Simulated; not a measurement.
# RbCdH3, PBE: a self-consistent calculation at fixed positions

Program: an electronic-structure code (development build), plane waves with its own PAW datasets. The cell is a known structure type with other elements put in, at an estimated volume. It was generated, and needn't be a real material.

## Input

Lengths are in Å, energies in eV and positions fractional. Keys for the starting density, mixing and convergence are left out.

```yaml
crystal:
  lattice:
    - [4.306035, 0.0, 0.0]
    - [0.0, 4.306035, 0.0]
    - [0.0, 0.0, 4.306035]
  atoms:
    - { symbol: Rb, position: [0.0, 0.0, 0.0], spin: 0.2 }
    - { symbol: Cd, position: [0.5, 0.5, 0.5], spin: 0.2 }
    - { symbol: H, position: [0.0, 0.5, 0.5], spin: 0.2 }
    - { symbol: H, position: [0.5, 0.0, 0.5], spin: 0.2 }
    - { symbol: H, position: [0.5, 0.5, 0.0], spin: 0.2 }
kpoints:
  mp_grid: { grid: [4, 4, 4], shift: [0.5, 0.5, 0.5] }
magnetization:
  spin_polarized: true
scf:
  occupations: { method: fermi_dirac, width: 0.0771 }
hamiltonian:
  pseudopotentials: { kind: paw }
  xc: pbe
basis:
  ecutwfc: 420
total_charge: -1.0
```

## Result

- Free energy: -11561.5859 eV per cell, -2312.3172 eV per atom (its zero depends on the PAW datasets)
- Energy extrapolated to zero smearing: -11561.5518 eV per cell
- Valence electrons: 33
- k-points at the start of the run: 4
- Spin: collinear, with every site's spin moment under 0.01 μB

Electrons near each atom are the smooth valence density's integral over a sphere (radii in Å: Rb 1.40, Cd 1.40, H 0.66). The spheres may overlap, only waves up to 11 Å⁻¹ are summed, and the values aren't ionic charges.

| Atom | Electrons |
|---|---|
| Rb 1 | 7.54 |
| Cd 2 | 18.92 |
| H 3 | 0.62 |
| H 4 | 0.62 |
| H 5 | 0.62 |

Long-wave Fourier components of the smooth valence density, as its integral over the cell times exp(-iG·r), in electrons:

| h k l | d, Å | Re | Im |
|---|---|---|---|
| 0 0 1 | 4.306 | -11.3 | 0.00 |
| 0 1 0 | 4.306 | -11.3 | 0.00 |
| 1 0 0 | 4.306 | -11.3 | 0.00 |
| 0 1 1 | 3.045 | 17.1 | 0.00 |
| 0 1 -1 | 3.045 | 17.1 | 0.00 |
| 1 0 1 | 3.045 | 17.1 | 0.00 |
| 1 0 -1 | 3.045 | 17.1 | 0.00 |
| 1 1 0 | 3.045 | 17.1 | 0.00 |
| 1 -1 0 | 3.045 | 17.1 | 0.00 |
| 1 1 1 | 2.486 | -6.61 | 0.00 |
| 1 1 -1 | 2.486 | -6.61 | 0.00 |
| 1 -1 1 | 2.486 | -6.61 | 0.00 |
| 1 -1 -1 | 2.486 | -6.61 | 0.00 |
| 0 0 2 | 2.153 | 13.8 | 0.00 |

This state isn't known to be the ground state.
